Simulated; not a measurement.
# F4YBi2I, PBEsol: a self-consistent calculation at fixed positions

Program: an electronic-structure code (development build), plane waves with its own PAW datasets. The cell is a known structure type with other elements put in, then strained and with its atoms displaced. It was generated, and needn't be a real material.

## Input

Lengths are in Å, energies in eV and positions fractional. Keys for the starting density, mixing and convergence are left out.

```yaml
crystal:
  lattice:
    - [3.817657, -0.005312, 0.068506]
    - [-0.005312, 4.105708, 0.110296]
    - [0.16758, 0.269808, 10.192856]
  atoms:
    - { symbol: F, position: [0.509922, 0.015446, 0.846624] }
    - { symbol: F, position: [0.010909, 0.506275, 0.86157] }
    - { symbol: F, position: [0.511201, 0.004516, 0.144646] }
    - { symbol: F, position: [0.0078, 0.503031, 0.144985] }
    - { symbol: "Y", position: [0.003079, 0.001386, 0.996459] }
    - { symbol: Bi, position: [0.482948, 0.496194, 0.737261] }
    - { symbol: Bi, position: [0.494857, 0.496077, 0.262103] }
    - { symbol: I, position: [0.010829, 0.989334, 0.491703] }
kpoints:
  mp_grid: { grid: [5, 5, 2], shift: [0.0, 0.0, 0.5] }
magnetization:
  spin_polarized: false
scf:
  occupations: { method: fermi_dirac }
  lower_state_search: "off"
hamiltonian:
  pseudopotentials: { kind: paw }
  xc: pbesol
basis:
  ecutwfc: 420
```

## Result

- Free energy: -38914.5090 eV per cell, -4864.3136 eV per atom (its zero depends on the PAW datasets)
- Energy extrapolated to zero smearing: -38914.4256 eV per cell
- Valence electrons: 86
- k-points at the start of the run: 25
- Spin: not polarised

Electrons near each atom are the smooth valence density's integral over a sphere (radii in Å: F 0.96, Y 1.40, Bi 1.40, I 1.40). The spheres may overlap, only waves up to 11 Å⁻¹ are summed, and the values aren't ionic charges.

| Atom | Electrons |
|---|---|
| F 1 | 6.72 |
| F 2 | 6.73 |
| F 3 | 6.71 |
| F 4 | 6.73 |
| Y 5 | 8.73 |
| Bi 6 | 12.76 |
| Bi 7 | 12.72 |
| I 8 | 15.00 |

Long-wave Fourier components of the smooth valence density, as its integral over the cell times exp(-iG·r), in electrons:

| h k l | d, Å | Re | Im |
|---|---|---|---|
| 0 0 1 | 10.177 | 8.38 | -0.57 |
| 0 0 2 | 5.089 | -7.35 | 1.60 |
| 0 1 0 | 4.101 | -1.12 | -0.11 |
| 0 1 1 | 3.877 | -4.24 | -1.21 |
| 1 0 0 | 3.816 | -0.95 | -2.19 |
| 0 1 -1 | 3.736 | -4.76 | -0.81 |
| 1 0 1 | 3.614 | -2.85 | 0.09 |
| 1 0 -1 | 3.533 | -4.32 | 1.55 |
| 0 0 3 | 3.392 | -21.7 | -1.60 |
| 0 1 2 | 3.280 | 32.5 | 2.40 |
| 0 1 -2 | 3.113 | 30.7 | 0.09 |
| 1 0 2 | 3.105 | 32.7 | 1.85 |
| 1 0 -2 | 3.004 | 31.5 | -1.40 |
| 1 -1 0 | 2.799 | 7.85 | -0.30 |

This state isn't known to be the ground state.
